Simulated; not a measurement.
# Ho2B4, a composed functional: a self-consistent calculation at fixed positions

Program: an electronic-structure code (development build), plane waves with its own PAW datasets. The cell is a known structure type with other elements put in, at an estimated volume. It was generated, and needn't be a real material.

## Input

Lengths are in Å, energies in eV and positions fractional. Keys for the starting density, mixing and convergence are left out.

```yaml
crystal:
  lattice:
    - [0.0, 3.5316375, 3.5316375]
    - [3.5316375, 0.0, 3.5316375]
    - [3.5316375, 3.5316375, 0.0]
  atoms:
    - { symbol: Ho, position: [0.0, 0.0, 0.0], spin: 4.0 }
    - { symbol: Ho, position: [0.25, 0.25, 0.25], spin: 4.0 }
    - { symbol: B, position: [0.625, 0.625, 0.625] }
    - { symbol: B, position: [0.125, 0.625, 0.625] }
    - { symbol: B, position: [0.625, 0.625, 0.125] }
    - { symbol: B, position: [0.625, 0.125, 0.625] }
kpoints:
  mp_grid: { grid: [3, 3, 3], shift: [0, 0, 0] }
magnetization:
  spin_polarized: true
scf:
  occupations: { method: fermi_dirac }
hamiltonian:
  pseudopotentials: { kind: paw }
  xc:
    exchange: hjs_pbesol
    correlation: pbesol
    exx: { coeff: 0.213, omega: 0.204 }
basis:
  ecutwfc: 420
```

## Result

The hybrid ran on the mesh above. Its free energy and density were then corrected to a 5×5×5 mesh, by adding the change that a PBEsol run showed between the two meshes.

- Free energy: -23075.8072 eV per cell, -3845.9679 eV per atom (its zero depends on the PAW datasets)
- Valence electrons: 54
- Spin: collinear
- Total spin moment of the cell: about 8.3 μB

Electrons near each atom are the smooth valence density's integral over a sphere (radii in Å: Ho 1.40, B 1.15). The spheres may overlap, only waves up to 11 Å⁻¹ are summed, and the values aren't ionic charges. The spin moments are the program's own, from other spheres that don't overlap.

| Atom | Electrons | Spin moment, μB |
|---|---|---|
| Ho 1 | 18.88 | 4.07 |
| Ho 2 | 18.88 | 4.07 |
| B 3 | 2.27 | 0.01 |
| B 4 | 2.27 | 0.01 |
| B 5 | 2.28 | 0.01 |
| B 6 | 2.28 | 0.01 |

Long-wave Fourier components of the smooth valence density, as the integral over the cell of the density times exp(-iG·r), in electrons:

| h k l | d, Å | Re | Im |
|---|---|---|---|
| 0 0 1 | 4.078 | 13.3 | -13.3 |
| 0 1 0 | 4.078 | 13.3 | -13.3 |
| 1 0 0 | 4.078 | 13.3 | -13.3 |
| 1 1 1 | 4.078 | 13.3 | 13.3 |
| 0 1 -1 | 2.497 | 23.0 | 0.01 |
| 1 0 -1 | 2.497 | 23.0 | 0.00 |
| 1 1 2 | 2.497 | 23.0 | 0.00 |
| 1 2 1 | 2.497 | 23.0 | 0.00 |
| 1 -1 0 | 2.497 | 23.0 | 0.00 |
| 2 1 1 | 2.497 | 23.0 | 0.00 |
| 0 1 2 | 2.130 | 10.7 | 10.7 |
| 0 2 1 | 2.130 | 10.7 | 10.7 |
| 1 0 2 | 2.130 | 10.7 | 10.7 |
| 1 1 -1 | 2.130 | 10.7 | -10.7 |

This state isn't known to be the ground state. The atoms' spin moments are those before the correction to the finer mesh. A hybrid can settle in a wrong state on a partly filled d or f shell, so these values are doubtful.
